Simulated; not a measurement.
# O3PdSr2, PBE with spin-orbit coupling: a self-consistent calculation at fixed positions

Program: an electronic-structure code (development build), plane waves with its own PAW datasets. The cell is strained, with displaced atoms. It was generated, and needn't be a real material.

## Input

Lengths are in Å, energies in eV and positions fractional. Keys for the starting density, mixing and convergence are left out.

```yaml
crystal:
  lattice:
    - [0.08174, 3.535236, 0.083137]
    - [4.035333, 0.092041, -0.041332]
    - [2.125161, 1.66274, -6.397294]
  atoms:
    - { symbol: O, position: [0.045967, 0.500555, 0.975034] }
    - { symbol: Pd, position: [0.035244, 0.005232, 0.997894], spin: 1, spin_axis: [0.30608, 0.23948, -0.92139] }
    - { symbol: O, position: [0.175138, 0.142805, 0.687417] }
    - { symbol: O, position: [0.818664, 0.842015, 0.330261] }
    - { symbol: Sr, position: [0.385954, 0.356573, 0.303597] }
    - { symbol: Sr, position: [0.670647, 0.64343, 0.709204] }
kpoints:
  mp_grid: { grid: [5, 5, 3], shift: [0.0, 0.5, 0.5] }
magnetization:
  noncollinear: true
  spin_orbit: true
scf:
  occupations: { method: fermi_dirac }
hamiltonian:
  pseudopotentials: { kind: paw_fr }
  xc: pbe
basis:
  ecutwfc: 420
```

## Result

- Free energy: -15771.5093 eV per cell, -2628.5849 eV per atom (its zero depends on the PAW datasets)
- Energy extrapolated to zero smearing: -15771.5049 eV per cell
- Valence electrons: 56
- k-points at the start of the run: 75
- Spin: spinor wavefunctions, with every site's spin moment under 0.01 μB

Electrons near each atom are the smooth valence density's integral over a sphere (radii in Å: O 0.95, Pd 1.40, Sr 1.40). The spheres may overlap, only waves up to 11 Å⁻¹ are summed, and the values aren't ionic charges.

| Atom | Electrons |
|---|---|
| O 1 | 5.71 |
| Pd 2 | 17.60 |
| O 3 | 5.64 |
| O 4 | 5.61 |
| Sr 5 | 8.10 |
| Sr 6 | 8.18 |

Long-wave Fourier components of the smooth valence density, as the integral over the cell of the density times exp(-iG·r), in electrons:

| h k l | d, Å | Re | Im |
|---|---|---|---|
| 0 0 1 | 6.412 | 12.1 | 1.60 |
| 0 1 1 | 3.870 | 6.63 | -0.87 |
| 0 1 0 | 3.822 | 7.03 | -0.08 |
| 1 0 0 | 3.445 | 14.6 | -2.86 |
| 1 0 1 | 3.362 | 17.1 | -2.15 |
| 0 0 2 | 3.206 | 2.39 | 3.06 |
| 0 1 2 | 2.966 | 6.99 | -1.61 |
| 0 1 -1 | 2.901 | 6.56 | -0.35 |
| 1 0 -1 | 2.788 | 13.6 | -6.09 |
| 1 1 1 | 2.719 | 22.6 | -3.64 |
| 1 0 2 | 2.660 | 13.6 | -3.12 |
| 1 -1 0 | 2.596 | 21.6 | -2.34 |
| 1 1 0 | 2.523 | 0.35 | -1.29 |
| 1 1 2 | 2.484 | -0.06 | -1.47 |

This state isn't known to be the ground state.
